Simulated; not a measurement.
# KCl, a composed functional: a self-consistent calculation at fixed positions

Program: an electronic-structure code (development build), plane waves with its own PAW datasets. The cell matches entry 9009733 of the Crystallography Open Database, at 1.009 times its volume per atom.

## Input

Lengths are in Å, energies in eV and positions fractional. Keys for the starting density, mixing and convergence are left out.

```yaml
crystal:
  lattice:
    - [0.0, 3.14878441, 3.14878441]
    - [3.14878441, 0.0, 3.14878441]
    - [3.14878441, 3.14878441, 0.0]
  atoms:
    - { symbol: K, position: [0.0, 0.0, 0.0] }
    - { symbol: Cl, position: [0.5, 0.5, 0.5] }
kpoints:
  mp_grid: { grid: [5, 5, 5], shift: [0.0, 0.0, 0.0] }
magnetization:
  spin_polarized: false
scf:
  occupations: { method: fermi_dirac }
  lower_state_search: "off"
hamiltonian:
  pseudopotentials: { kind: paw }
  xc: { exchange: r2scan, correlation: pbe }
basis:
  ecutwfc: 500
```

## Result

- Free energy: -2630.7156 eV per cell, -1315.3578 eV per atom (its zero depends on the PAW datasets)
- Energy extrapolated to zero smearing: -2630.7156 eV per cell
- Valence electrons: 16
- k-points at the start of the run: 10
- Spin: not polarised

Electrons near each atom are the smooth valence density's integral over a sphere (radii in Å: K 1.40, Cl 1.28). The spheres may overlap, only waves up to 11 Å⁻¹ are summed, and the values aren't ionic charges.

| Atom | Electrons |
|---|---|
| K 1 | 7.83 |
| Cl 2 | 6.27 |

Long-wave Fourier components of the smooth valence density, as its integral over the cell times exp(-iG·r), in electrons:

| h k l | d, Å | Re | Im |
|---|---|---|---|
| 0 0 1 | 3.636 | 1.35 | 0.00 |
| 0 1 0 | 3.636 | 1.35 | 0.00 |
| 1 0 0 | 3.636 | 1.35 | 0.00 |
| 1 1 1 | 3.636 | 1.35 | 0.00 |
| 0 1 1 | 3.149 | 9.12 | 0.00 |
| 1 0 1 | 3.149 | 9.12 | 0.00 |
| 1 1 0 | 3.149 | 9.12 | 0.00 |
| 0 1 -1 | 2.227 | 5.45 | 0.00 |
| 1 0 -1 | 2.227 | 5.45 | 0.00 |
| 1 1 2 | 2.227 | 5.45 | 0.00 |
| 1 2 1 | 2.227 | 5.45 | 0.00 |
| 1 -1 0 | 2.227 | 5.45 | 0.00 |
| 2 1 1 | 2.227 | 5.45 | 0.00 |
| 0 1 2 | 1.899 | 1.58 | 0.00 |

This state isn't known to be the ground state.
